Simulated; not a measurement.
# Au4Gd4Sb4, PBE: a self-consistent calculation at fixed positions

Program: an electronic-structure code (development build), plane waves with its own PAW datasets. The cell is a slab in vacuum. It was generated, and needn't be a real material.

## Input

Lengths are in Å, energies in eV and positions fractional. Keys for the starting density, mixing and convergence are left out.

```yaml
crystal:
  lattice:
    - [4.866508, 0.0, 0.0]
    - [2.341491, -4.285636, 0.0]
    - [0.0, 0.0, 27.356764]
  atoms:
    - { symbol: Au, position: [0.50843, 0.435833, 0.13996] }
    - { symbol: Au, position: [0.270004, 0.080097, 0.290911] }
    - { symbol: Au, position: [0.951905, 0.743476, 0.436886] }
    - { symbol: Au, position: [0.707935, 0.24563, 0.577498] }
    - { symbol: Gd, position: [0.85388, 0.749954, 0.087409] }
    - { symbol: Gd, position: [0.564664, 0.392304, 0.256397] }
    - { symbol: Gd, position: [0.280305, 0.033292, 0.393484] }
    - { symbol: Gd, position: [0.969794, 0.695404, 0.534369] }
    - { symbol: Sb, position: [0.503463, 0.42227, 0.015002] }
    - { symbol: Sb, position: [0.217205, 0.072648, 0.168387] }
    - { symbol: Sb, position: [0.805394, 0.765299, 0.33643] }
    - { symbol: Sb, position: [0.563239, 0.430329, 0.474195] }
kpoints:
  mp_grid: { grid: [4, 4, 1], shift: [0.5, 0.0, 0.0] }
magnetization:
  spin_polarized: false
scf:
  occupations: { method: fermi_dirac }
  lower_state_search: "off"
hamiltonian:
  pseudopotentials: { kind: paw }
  xc: pbe
basis:
  ecutwfc: 420
```

## Result

- Free energy: -115840.7739 eV per cell, -9653.3978 eV per atom (its zero depends on the PAW datasets)
- Energy extrapolated to zero smearing: -115838.9650 eV per cell
- Valence electrons: 208
- k-points at the start of the run: 8
- Spin: not polarised

Electrons near each atom are the smooth valence density's integral over a sphere (radii in Å: Au 1.40, Gd 1.40, Sb 1.40). The spheres may overlap, only waves up to 11 Å⁻¹ are summed, and the values aren't ionic charges.

| Atom | Electrons |
|---|---|
| Au 1 | 17.82 |
| Au 2 | 17.98 |
| Au 3 | 17.99 |
| Au 4 | 17.84 |
| Gd 5 | 15.71 |
| Gd 6 | 15.82 |
| Gd 7 | 15.96 |
| Gd 8 | 15.97 |
| Sb 9 | 12.91 |
| Sb 10 | 13.01 |
| Sb 11 | 13.25 |
| Sb 12 | 13.13 |

Long-wave Fourier components of the smooth valence density, as its integral over the cell times exp(-iG·r), in electrons:

| h k l | d, Å | Re | Im |
|---|---|---|---|
| 0 0 1 | 27.357 | -44.0 | -95.1 |
| 0 0 2 | 13.678 | 27.9 | -13.2 |
| 0 0 3 | 9.119 | -16.3 | -10.6 |
| 0 0 4 | 6.839 | -1.92 | -23.4 |
| 0 0 5 | 5.471 | -6.79 | 9.51 |
| 0 0 6 | 4.559 | -10.5 | 18.2 |
| 0 1 0 | 4.286 | -11.5 | -2.15 |
| 1 0 0 | 4.271 | -15.5 | 14.2 |
| 0 1 1 | 4.234 | -13.2 | -16.9 |
| 0 1 -1 | 4.234 | -12.2 | -2.21 |
| 1 0 1 | 4.220 | -39.8 | 4.87 |
| 1 0 -1 | 4.220 | -7.39 | -26.5 |
| 1 1 0 | 4.193 | 13.0 | 21.3 |
| 1 1 1 | 4.144 | -4.33 | 0.59 |

This state isn't known to be the ground state.
